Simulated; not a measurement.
# YBa2Cu3F6, a composed functional +U: a self-consistent calculation at fixed positions

Program: an electronic-structure code (development build), plane waves with its own PAW datasets. The cell is a known structure type with other elements put in, at an estimated volume. It was generated, and needn't be a real material.

## Input

Lengths are in Å, energies in eV and positions fractional. Keys for the starting density, mixing and convergence are left out.

```yaml
crystal:
  lattice:
    - [3.9428108, 0.0, 0.0]
    - [0.0, 3.9428108, 0.0]
    - [0.0, 0.0, 12.09060747]
  atoms:
    - { symbol: "Y", position: [0.5, 0.5, 0.5] }
    - { symbol: Ba, position: [0.5, 0.5, 0.1951] }
    - { symbol: Ba, position: [0.5, 0.5, 0.8049] }
    - { symbol: Cu, position: [0.0, 0.0, 0.0] }
    - { symbol: Cu, position: [0.0, 0.0, 0.3609] }
    - { symbol: Cu, position: [0.0, 0.0, 0.6391] }
    - { symbol: F, position: [0.5, 0.0, 0.3793] }
    - { symbol: F, position: [0.0, 0.5, 0.3793] }
    - { symbol: F, position: [0.5, 0.0, 0.6207] }
    - { symbol: F, position: [0.0, 0.5, 0.6207] }
    - { symbol: F, position: [0.0, 0.0, 0.1521] }
    - { symbol: F, position: [0.0, 0.0, 0.8479] }
kpoints:
  mp_grid: { grid: [5, 5, 2], shift: [0.0, 0.0, 0.5] }
magnetization:
  spin_polarized: false
scf:
  occupations: { method: fermi_dirac }
  lower_state_search: "off"
hamiltonian:
  pseudopotentials: { kind: paw }
  xc: { exchange: { slater: 0.11, rpbe: 0.89 }, correlation: vwn5 }
  hubbard:
    projectors: all-electron-ortho-atomic
    sites: [{ species: Cu, l: d, u_eff: 4.18 }]
basis:
  ecutwfc: 420
```

## Result

- Free energy: -40733.1328 eV per cell, -3394.4277 eV per atom (its zero depends on the PAW datasets)
- Energy extrapolated to zero smearing: -40733.0456 eV per cell
- Valence electrons: 130
- k-points at the start of the run: 6
- Spin: not polarised

Electrons near each atom are the smooth valence density's integral over a sphere (radii in Å: Y 1.40, Ba 1.40, Cu 1.40, F 0.96). The spheres may overlap, only waves up to 11 Å⁻¹ are summed, and the values aren't ionic charges.

| Atom | Electrons |
|---|---|
| Y 1 | 8.95 |
| Ba 2 | 7.40 |
| Ba 3 | 7.40 |
| Cu 4 | 18.97 |
| Cu 5 | 19.03 |
| Cu 6 | 19.03 |
| F 7 | 6.80 |
| F 8 | 6.80 |
| F 9 | 6.80 |
| F 10 | 6.80 |
| F 11 | 6.76 |
| F 12 | 6.76 |

Eigenvalues of the Hubbard occupation matrices (for one spin):

- Cu 4 3d: 0.93 1.00 1.00 1.00 1.00
- Cu 5 3d: 0.98 0.99 0.99 0.99 0.99
- Cu 6 3d: 0.98 0.99 0.99 0.99 0.99

Long-wave Fourier components of the smooth valence density, as its integral over the cell times exp(-iG·r), in electrons:

| h k l | d, Å | Re | Im |
|---|---|---|---|
| 0 0 1 | 12.091 | -21.4 | 0.00 |
| 0 0 2 | 6.045 | 6.25 | 0.00 |
| 0 0 3 | 4.030 | 32.8 | 0.00 |
| 0 1 0 | 3.943 | 43.7 | 0.00 |
| 1 0 0 | 3.943 | 43.7 | 0.00 |
| 0 1 1 | 3.748 | 5.50 | 0.00 |
| 0 1 -1 | 3.748 | 5.50 | 0.00 |
| 1 0 1 | 3.748 | 5.50 | 0.00 |
| 1 0 -1 | 3.748 | 5.50 | 0.00 |
| 0 1 2 | 3.303 | 6.38 | 0.00 |
| 0 1 -2 | 3.303 | 6.38 | 0.00 |
| 1 0 2 | 3.303 | 6.38 | 0.00 |
| 1 0 -2 | 3.303 | 6.38 | 0.00 |
| 0 0 4 | 3.023 | -36.2 | 0.00 |

This state isn't known to be the ground state.
